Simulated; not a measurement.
# Gd3Pd7P4, PBE: a self-consistent calculation at fixed positions

Program: an electronic-structure code (development build), plane waves with its own PAW datasets. The cell is disordered. It was generated, and needn't be a real material.

## Input

Lengths are in Å, energies in eV and positions fractional. Keys for the starting density, mixing and convergence are left out.

```yaml
crystal:
  lattice:
    - [5.819077, 0.410215, -0.385098]
    - [0.275477, 6.404812, -0.839251]
    - [-0.620517, -0.327902, 6.579135]
  atoms:
    - { symbol: Gd, position: [0.691274, 0.830218, 0.42622] }
    - { symbol: Gd, position: [0.737471, 0.222717, 0.799628] }
    - { symbol: Gd, position: [0.165533, 0.964415, 0.24009] }
    - { symbol: Pd, position: [0.38374, 0.23564, 0.051565] }
    - { symbol: Pd, position: [0.093356, 0.560118, 0.315041] }
    - { symbol: Pd, position: [0.873251, 0.642549, 0.972391] }
    - { symbol: Pd, position: [0.464441, 0.60798, 0.035744] }
    - { symbol: Pd, position: [0.806476, 0.298293, 0.306006] }
    - { symbol: Pd, position: [0.428442, 0.312034, 0.440375] }
    - { symbol: Pd, position: [0.181911, 0.234349, 0.686219] }
    - { symbol: P, position: [0.916582, 0.523732, 0.623275] }
    - { symbol: P, position: [0.709279, 0.985544, 0.083017] }
    - { symbol: P, position: [0.358358, 0.889277, 0.670105] }
    - { symbol: P, position: [0.280525, 0.577332, 0.690261] }
kpoints:
  mp_grid: { grid: [3, 3, 3], shift: [0.5, 0.5, 0.5] }
magnetization:
  spin_polarized: false
scf:
  occupations: { method: fermi_dirac }
  lower_state_search: "off"
hamiltonian:
  pseudopotentials: { kind: paw }
  xc: pbe
basis:
  ecutwfc: 420
```

## Result

- Free energy: -79813.0661 eV per cell, -5700.9333 eV per atom (its zero depends on the PAW datasets)
- Energy extrapolated to zero smearing: -79811.8207 eV per cell
- Valence electrons: 200
- k-points at the start of the run: 14
- Spin: not polarised

Electrons near each atom are the smooth valence density's integral over a sphere (radii in Å: Gd 1.40, Pd 1.40, P 1.39). The spheres may overlap, only waves up to 11 Å⁻¹ are summed, and the values aren't ionic charges.

| Atom | Electrons |
|---|---|
| Gd 1 | 16.10 |
| Gd 2 | 16.04 |
| Gd 3 | 16.04 |
| Pd 4 | 17.59 |
| Pd 5 | 17.59 |
| Pd 6 | 17.57 |
| Pd 7 | 17.46 |
| Pd 8 | 17.62 |
| Pd 9 | 17.73 |
| Pd 10 | 17.79 |
| P 11 | 5.28 |
| P 12 | 5.05 |
| P 13 | 4.78 |
| P 14 | 5.31 |

Long-wave Fourier components of the smooth valence density, as its integral over the cell times exp(-iG·r), in electrons:

| h k l | d, Å | Re | Im |
|---|---|---|---|
| 0 0 1 | 6.438 | 2.76 | -26.9 |
| 0 1 0 | 6.329 | -20.8 | -26.8 |
| 1 0 0 | 5.743 | -5.01 | -2.85 |
| 0 1 -1 | 4.942 | -21.1 | 9.29 |
| 1 0 -1 | 4.629 | -4.03 | 6.46 |
| 1 1 0 | 4.467 | -15.4 | 11.7 |
| 0 1 1 | 4.180 | 6.36 | 13.3 |
| 1 1 -1 | 4.141 | 3.62 | 1.89 |
| 1 -1 0 | 4.068 | 7.72 | -13.4 |
| 1 0 1 | 4.009 | -11.2 | 0.39 |
| 1 -1 1 | 3.446 | -5.78 | -7.71 |
| 1 -1 -1 | 3.431 | 14.8 | -18.9 |
| 1 1 1 | 3.330 | 14.4 | -11.0 |
| 0 0 2 | 3.219 | 0.18 | 15.0 |

This state isn't known to be the ground state.
